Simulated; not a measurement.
# I4Sb4Se4, PBE: a self-consistent calculation at fixed positions

Program: an electronic-structure code (development build), plane waves with its own PAW datasets. The cell is a crystal's, with a point defect. It was generated, and needn't be a real material.

## Input

Lengths are in Å, energies in eV and positions fractional. Keys for the starting density, mixing and convergence are left out.

```yaml
crystal:
  lattice:
    - [8.417152, -0.057638, 0.046499]
    - [-0.027348, 4.014937, -0.024044]
    - [0.055662, -0.060661, 10.312098]
  atoms:
    - { symbol: I, position: [0.110793, 0.23583, 0.115557] }
    - { symbol: Sb, position: [0.377833, 0.732709, 0.629032] }
    - { symbol: Sb, position: [0.623473, 0.267389, 0.37518] }
    - { symbol: Sb, position: [0.872333, 0.807044, 0.876042] }
    - { symbol: Se, position: [0.83609, 0.27617, 0.055018] }
    - { symbol: Se, position: [0.667698, 0.770119, 0.553587] }
    - { symbol: Se, position: [0.330557, 0.249096, 0.469222] }
    - { symbol: Se, position: [0.168002, 0.729795, 0.949032] }
    - { symbol: I, position: [0.5008, 0.276124, 0.834] }
    - { symbol: Sb, position: [0.971477, 0.735386, 0.325688] }
    - { symbol: I, position: [0.011499, 0.224282, 0.679353] }
    - { symbol: I, position: [0.508247, 0.764684, 0.17889] }
kpoints:
  mp_grid: { grid: [2, 5, 2], shift: [0.5, 0.5, 0.0] }
magnetization:
  spin_polarized: false
scf:
  occupations: { method: methfessel_paxton, width: 0.0554 }
  lower_state_search: "off"
hamiltonian:
  pseudopotentials: { kind: paw }
  xc: pbe
basis:
  ecutwfc: 420
```

## Result

- Free energy: -77863.9401 eV per cell, -6488.6617 eV per atom (its zero depends on the PAW datasets)
- Energy extrapolated to zero smearing: -77863.9401 eV per cell
- Valence electrons: 192
- k-points at the start of the run: 10
- Spin: not polarised

Electrons near each atom are the smooth valence density's integral over a sphere (radii in Å: I 1.40, Sb 1.40, Se 1.40). The spheres may overlap, only waves up to 11 Å⁻¹ are summed, and the values aren't ionic charges.

| Atom | Electrons |
|---|---|
| I 1 | 15.11 |
| Sb 2 | 13.07 |
| Sb 3 | 12.98 |
| Sb 4 | 13.01 |
| Se 5 | 15.08 |
| Se 6 | 15.04 |
| Se 7 | 15.10 |
| Se 8 | 15.03 |
| I 9 | 15.08 |
| Sb 10 | 12.89 |
| I 11 | 15.10 |
| I 12 | 15.09 |

Long-wave Fourier components of the smooth valence density, as its integral over the cell times exp(-iG·r), in electrons:

| h k l | d, Å | Re | Im |
|---|---|---|---|
| 0 0 1 | 10.311 | 3.41 | 2.66 |
| 1 0 0 | 8.416 | 0.09 | 1.86 |
| 1 0 1 | 6.555 | 34.5 | -0.81 |
| 1 0 -1 | 6.486 | 23.7 | -0.52 |
| 0 0 2 | 5.155 | 14.8 | -5.11 |
| 1 0 2 | 4.418 | -7.43 | -6.68 |
| 1 0 -2 | 4.375 | 9.23 | -0.85 |
| 2 0 0 | 4.208 | 24.7 | -0.68 |
| 0 1 0 | 4.014 | 0.64 | -3.39 |
| 2 0 1 | 3.911 | -10.3 | -3.41 |
| 2 0 -1 | 3.881 | 17.3 | -2.00 |
| 0 1 -1 | 3.756 | 1.89 | -3.78 |
| 0 1 1 | 3.726 | -3.65 | 1.05 |
| 1 -1 0 | 3.643 | 7.79 | 6.67 |

This state isn't known to be the ground state.
